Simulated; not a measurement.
# Al2LuGe2, a composed functional: a self-consistent calculation at fixed positions

Program: an electronic-structure code (development build), plane waves with its own PAW datasets. The cell matches entry 1537026 of the Crystallography Open Database, at 0.982 times its volume per atom.

## Input

Lengths are in Å, energies in eV and positions fractional. Keys for the starting density, mixing and convergence are left out.

```yaml
crystal:
  lattice:
    - [4.13522672, 0.0, 0.0]
    - [-2.06761336, 3.58121568, 0.0]
    - [0.0, 0.0, 6.57560691]
  atoms:
    - { symbol: Al, position: [0.3333, 0.6667, 0.6415] }
    - { symbol: Al, position: [0.6667, 0.3333, 0.3585] }
    - { symbol: Lu, position: [0.0, 0.0, 0.0] }
    - { symbol: Ge, position: [0.3333, 0.6667, 0.25137] }
    - { symbol: Ge, position: [0.6667, 0.3333, 0.74863] }
kpoints:
  mp_grid: { grid: [5, 5, 3], shift: [0.0, 0.0, 0.0] }
magnetization:
  spin_polarized: false
scf:
  occupations: { method: fermi_dirac, width: 0.099 }
  lower_state_search: "off"
hamiltonian:
  pseudopotentials: { kind: paw }
  xc: { exchange: { rpw86: 0.69, pbe: 0.31 }, correlation: pbesol }
basis:
  ecutwfc: 420
```

## Result

- Free energy: -24535.4924 eV per cell, -4907.0985 eV per atom (its zero depends on the PAW datasets)
- Energy extrapolated to zero smearing: -24535.4688 eV per cell
- Valence electrons: 59
- k-points at the start of the run: 24
- Spin: not polarised

Electrons near each atom are the smooth valence density's integral over a sphere (radii in Å: Al 1.40, Lu 1.40, Ge 1.40). The spheres may overlap, only waves up to 11 Å⁻¹ are summed, and the values aren't ionic charges.

| Atom | Electrons |
|---|---|
| Al 1 | 2.28 |
| Al 2 | 2.28 |
| Lu 3 | 22.89 |
| Ge 4 | 13.32 |
| Ge 5 | 13.32 |

Long-wave Fourier components of the smooth valence density, as its integral over the cell times exp(-iG·r), in electrons:

| h k l | d, Å | Re | Im |
|---|---|---|---|
| 0 0 1 | 6.576 | 19.7 | 0.00 |
| 0 1 0 | 3.581 | 7.20 | 0.00 |
| 1 0 0 | 3.581 | 7.20 | 0.00 |
| 1 -1 0 | 3.581 | 7.19 | 0.00 |
| 0 0 2 | 3.288 | -2.84 | 0.00 |
| 0 1 1 | 3.145 | 34.6 | 0.00 |
| 0 1 -1 | 3.145 | 1.57 | 0.00 |
| 1 0 1 | 3.145 | 1.57 | 0.00 |
| 1 0 -1 | 3.145 | 34.6 | 0.00 |
| 1 -1 1 | 3.145 | 34.6 | 0.00 |
| 1 -1 -1 | 3.145 | 1.58 | 0.00 |
| 0 1 2 | 2.422 | 23.2 | 0.00 |
| 0 1 -2 | 2.422 | 23.4 | 0.00 |
| 1 0 2 | 2.422 | 23.4 | 0.00 |

This state isn't known to be the ground state.
